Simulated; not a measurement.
# ZnS, Hartree-Fock: a self-consistent calculation at fixed positions

Program: an electronic-structure code (development build), plane waves with its own PAW datasets. The cell is a known structure type with other elements put in, at an estimated volume. It was generated, and needn't be a real material.

## Input

Lengths are in Å, energies in eV and positions fractional. Keys for the starting density, mixing and convergence are left out.

```yaml
crystal:
  lattice:
    - [0.0, 2.800325, 2.800325]
    - [2.800325, 0.0, 2.800325]
    - [2.800325, 2.800325, 0.0]
  atoms:
    - { symbol: Zn, position: [0.25, 0.25, 0.25] }
    - { symbol: S, position: [0.0, 0.0, 0.0] }
kpoints:
  mp_grid: { grid: [3, 3, 3], shift: [0, 0, 0] }
magnetization:
  spin_polarized: false
scf:
  occupations: { method: fermi_dirac, width: 0.0239 }
hamiltonian:
  pseudopotentials: { kind: paw }
  xc: hf
basis:
  ecutwfc: 420
```

## Result

The hybrid ran on the mesh above. Its free energy and density were then corrected to a 6×6×6 mesh, by adding the change that a PBE run showed between the two meshes.

- Free energy: -4170.9978 eV per cell, -2085.4989 eV per atom (its zero depends on the PAW datasets)
- Valence electrons: 18
- k-points at the start of the run: 4
- Spin: not polarised

Electrons near each atom are the smooth valence density's integral over a sphere (radii in Å: Zn 1.40, S 1.32). The spheres may overlap, only waves up to 11 Å⁻¹ are summed, and the values aren't ionic charges.

| Atom | Electrons |
|---|---|
| Zn 1 | 11.07 |
| S 2 | 5.47 |

Long-wave Fourier components of the smooth valence density, as its integral over the cell times exp(-iG·r), in electrons:

| h k l | d, Å | Re | Im |
|---|---|---|---|
| 0 0 1 | 3.233 | 3.05 | -8.74 |
| 0 1 0 | 3.233 | 3.05 | -8.74 |
| 1 0 0 | 3.233 | 3.05 | -8.74 |
| 1 1 1 | 3.233 | 3.05 | 8.74 |
| 0 1 1 | 2.800 | -5.83 | 0.00 |
| 1 0 1 | 2.800 | -5.83 | 0.00 |
| 1 1 0 | 2.800 | -5.83 | 0.00 |
| 0 1 -1 | 1.980 | 7.21 | 0.00 |
| 1 0 -1 | 1.980 | 7.21 | 0.00 |
| 1 1 2 | 1.980 | 7.21 | 0.00 |
| 1 -1 0 | 1.980 | 7.21 | 0.00 |
| 1 2 1 | 1.980 | 7.21 | 0.00 |
| 2 1 1 | 1.980 | 7.21 | 0.00 |
| 0 1 2 | 1.689 | 0.15 | 5.64 |

This state isn't known to be the ground state.
